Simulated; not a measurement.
# CoF3Tl, PBEsol +U: a self-consistent calculation at fixed positions

Program: an electronic-structure code (development build), plane waves with its own PAW datasets. The cell is a known structure type with other elements put in, at an estimated volume. It was generated, and needn't be a real material.

## Input

Lengths are in Å, energies in eV and positions fractional. Keys for the starting density, mixing and convergence are left out.

```yaml
crystal:
  lattice:
    - [4.07704134, 0.0, 0.0]
    - [0.0, 4.07704134, 0.0]
    - [0.0, 0.0, 4.07704134]
  atoms:
    - { symbol: Co, position: [0.0, 0.0, 0.0], spin: 3.0 }
    - { symbol: F, position: [0.5, 0.0, 0.0] }
    - { symbol: F, position: [0.0, 0.5, 0.0] }
    - { symbol: F, position: [0.0, 0.0, 0.5] }
    - { symbol: Tl, position: [0.5, 0.5, 0.5] }
kpoints:
  mp_grid: { grid: [5, 5, 5], shift: [0.5, 0.5, 0.5] }
magnetization:
  spin_polarized: true
scf:
  occupations: { method: fermi_dirac, width: 0.0277 }
hamiltonian:
  pseudopotentials: { kind: paw }
  xc: pbesol
  hubbard:
    projectors: all-electron-ortho-atomic
    sites: [{ species: Co, l: d, u_eff: 5.22 }]
basis:
  ecutwfc: 420
```

## Result

- Free energy: -18789.1607 eV per cell, -3757.8321 eV per atom (its zero depends on the PAW datasets)
- Energy extrapolated to zero smearing: -18789.1607 eV per cell
- Valence electrons: 51
- k-points at the start of the run: 63 (the crystal's symmetry wasn't imposed)
- Spin: collinear
- Total spin moment of the cell: about 3.0 μB

Electrons near each atom are the smooth valence density's integral over a sphere (radii in Å: Co 1.39, F 0.96, Tl 1.40). The spheres may overlap, only waves up to 11 Å⁻¹ are summed, and the values aren't ionic charges. The spin moments are the program's own, from other spheres that don't overlap.

| Atom | Electrons | Spin moment, μB |
|---|---|---|
| Co 1 | 16.42 | 2.64 |
| F 2 | 6.71 | 0.05 |
| F 3 | 6.71 | 0.05 |
| F 4 | 6.71 | 0.05 |
| Tl 5 | 11.16 | 0.00 |

Eigenvalues of the Hubbard occupation matrices (spin up; spin down):

- Co 1 3d: 1.00 1.00 1.00 1.00 1.00; 0.03 0.08 0.08 1.00 1.00

Long-wave Fourier components of the smooth valence density, as its integral over the cell times exp(-iG·r), in electrons:

| h k l | d, Å | Re | Im |
|---|---|---|---|
| 0 0 1 | 4.077 | 11.2 | 0.00 |
| 0 1 0 | 4.077 | 11.2 | 0.00 |
| 1 0 0 | 4.077 | 11.2 | 0.00 |
| 0 1 1 | 2.883 | 13.4 | 0.00 |
| 0 1 -1 | 2.883 | 13.4 | 0.00 |
| 1 0 1 | 2.883 | 13.4 | 0.00 |
| 1 0 -1 | 2.883 | 13.4 | 0.00 |
| 1 1 0 | 2.883 | 13.4 | 0.00 |
| 1 -1 0 | 2.883 | 13.4 | 0.00 |
| 1 1 1 | 2.354 | -8.20 | 0.00 |
| 1 1 -1 | 2.354 | -8.24 | 0.00 |
| 1 -1 1 | 2.354 | -8.24 | 0.00 |
| 1 -1 -1 | 2.354 | -8.24 | 0.00 |
| 0 0 2 | 2.038 | 25.9 | 0.00 |

This state isn't known to be the ground state.
